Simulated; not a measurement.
# Tl6Y2, r2SCAN: a self-consistent calculation at fixed positions

Program: an electronic-structure code (development build), plane waves with its own PAW datasets. The cell is a slab in vacuum. It was generated, and needn't be a real material.

## Input

Lengths are in Å, energies in eV and positions fractional. Keys for the starting density, mixing and convergence are left out.

```yaml
crystal:
  lattice:
    - [4.774582, 0.0, 0.0]
    - [-0.073098, -4.851068, 0.0]
    - [0.0, 0.0, 19.759561]
  atoms:
    - { symbol: Tl, position: [0.533136, 0.017881, 0.060789] }
    - { symbol: Tl, position: [0.536596, 0.996672, 0.295685] }
    - { symbol: Tl, position: [0.986823, 0.473344, 0.059916] }
    - { symbol: Tl, position: [0.029724, 0.482915, 0.297649] }
    - { symbol: Tl, position: [0.532752, 0.508174, 0.176851] }
    - { symbol: Tl, position: [0.583989, 0.545719, 0.411213] }
    - { symbol: "Y", position: [0.021279, 0.060684, 0.182159] }
    - { symbol: "Y", position: [0.075169, 0.998849, 0.417597] }
kpoints:
  mp_grid: { grid: [4, 4, 1], shift: [0.0, 0.0, 0.0] }
magnetization:
  spin_polarized: false
scf:
  occupations: { method: fermi_dirac }
  lower_state_search: "off"
hamiltonian:
  pseudopotentials: { kind: paw }
  xc: r2scan
basis:
  ecutwfc: 500
```

## Result

- Free energy: -76470.8543 eV per cell, -9558.8568 eV per atom (its zero depends on the PAW datasets)
- Energy extrapolated to zero smearing: -76470.7640 eV per cell
- Valence electrons: 100
- k-points at the start of the run: 10
- Spin: not polarised

Electrons near each atom are the smooth valence density's integral over a sphere (radii in Å: Tl 1.40, Y 1.40). The spheres may overlap, only waves up to 11 Å⁻¹ are summed, and the values aren't ionic charges.

| Atom | Electrons |
|---|---|
| Tl 1 | 11.26 |
| Tl 2 | 11.35 |
| Tl 3 | 11.27 |
| Tl 4 | 11.36 |
| Tl 5 | 11.36 |
| Tl 6 | 11.33 |
| Y 7 | 8.79 |
| Y 8 | 8.69 |

Long-wave Fourier components of the smooth valence density, as its integral over the cell times exp(-iG·r), in electrons:

| h k l | d, Å | Re | Im |
|---|---|---|---|
| 0 0 1 | 19.760 | 6.32 | -67.3 |
| 0 0 2 | 9.880 | -6.19 | -0.87 |
| 0 0 3 | 6.587 | 8.12 | -21.5 |
| 0 0 4 | 4.940 | -4.94 | -6.15 |
| 0 1 0 | 4.851 | -4.54 | -3.12 |
| 1 0 0 | 4.774 | -3.60 | 5.82 |
| 0 1 1 | 4.711 | -2.20 | -2.33 |
| 0 1 -1 | 4.711 | 2.79 | -9.03 |
| 1 0 1 | 4.641 | 3.61 | 4.45 |
| 1 0 -1 | 4.641 | -2.77 | -1.04 |
| 0 1 2 | 4.354 | -4.84 | 1.82 |
| 0 1 -2 | 4.354 | 6.07 | 1.27 |
| 1 0 2 | 4.298 | 1.70 | 1.91 |
| 1 0 -2 | 4.298 | -0.45 | 1.22 |

This state isn't known to be the ground state.
